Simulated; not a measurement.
# MgK2B2F6, PBE: a self-consistent calculation at fixed positions

Program: an electronic-structure code (development build), plane waves with its own PAW datasets. The cell is a known structure type with other elements put in, then strained and with its atoms displaced. It was generated, and needn't be a real material.

## Input

Lengths are in Å, energies in eV and positions fractional. Keys for the starting density, mixing and convergence are left out.

```yaml
crystal:
  lattice:
    - [2.686291, 4.75148, 0.106391]
    - [-2.689238, 4.753181, 0.073958]
    - [0.03683, -3.053131, 5.991342]
  atoms:
    - { symbol: Mg, position: [0.001856, 0.008343, 0.99355] }
    - { symbol: K, position: [0.211556, 0.190748, 0.610021] }
    - { symbol: K, position: [0.791946, 0.793175, 0.379121] }
    - { symbol: B, position: [0.409407, 0.397462, 0.207728] }
    - { symbol: B, position: [0.602273, 0.597603, 0.794064] }
    - { symbol: F, position: [0.245078, 0.251167, 0.20896] }
    - { symbol: F, position: [0.701986, 0.265665, 0.221735] }
    - { symbol: F, position: [0.269906, 0.705431, 0.224067] }
    - { symbol: F, position: [0.294882, 0.757095, 0.786781] }
    - { symbol: F, position: [0.741828, 0.753299, 0.794021] }
    - { symbol: F, position: [0.737949, 0.296388, 0.795518] }
kpoints:
  mp_grid: { grid: [4, 4, 3], shift: [0.5, 0.5, 0.0] }
magnetization:
  spin_polarized: false
scf:
  occupations: { method: cold, width: 0.0963 }
  lower_state_search: "off"
hamiltonian:
  pseudopotentials: { kind: paw }
  xc: pbe
basis:
  ecutwfc: 420
```

## Result

- Free energy: -10161.0364 eV per cell, -923.7306 eV per atom (its zero depends on the PAW datasets)
- Energy extrapolated to zero smearing: -10161.0364 eV per cell
- Valence electrons: 76
- k-points at the start of the run: 24
- Spin: not polarised

Electrons near each atom are the smooth valence density's integral over a sphere (radii in Å: Mg 1.40, K 1.40, B 1.15, F 0.96). The spheres may overlap, only waves up to 11 Å⁻¹ are summed, and the values aren't ionic charges.

| Atom | Electrons |
|---|---|
| Mg 1 | 9.13 |
| K 2 | 7.87 |
| K 3 | 7.87 |
| B 4 | 4.89 |
| B 5 | 4.86 |
| F 6 | 6.79 |
| F 7 | 6.87 |
| F 8 | 6.82 |
| F 9 | 6.83 |
| F 10 | 6.83 |
| F 11 | 6.84 |

Long-wave Fourier components of the smooth valence density, as its integral over the cell times exp(-iG·r), in electrons:

| h k l | d, Å | Re | Im |
|---|---|---|---|
| 0 0 1 | 6.048 | 7.93 | -0.30 |
| 1 0 0 | 4.561 | 3.07 | -0.09 |
| 1 1 -1 | 4.553 | 4.61 | -0.85 |
| 0 1 0 | 4.541 | 5.17 | -0.26 |
| 1 1 0 | 4.275 | 10.1 | -2.38 |
| 0 1 -1 | 4.145 | 9.74 | -2.15 |
| 1 0 -1 | 4.108 | 9.84 | 0.56 |
| 1 0 1 | 3.304 | -1.78 | 0.79 |
| 0 1 1 | 3.271 | -2.43 | 0.90 |
| 1 1 -2 | 3.220 | -2.16 | -1.56 |
| 0 0 2 | 3.024 | -22.3 | 2.55 |
| 1 1 1 | 2.938 | 24.8 | -0.30 |
| 0 1 -2 | 2.856 | 26.1 | -1.40 |
| 1 0 -2 | 2.827 | 27.6 | -0.71 |

This state isn't known to be the ground state.
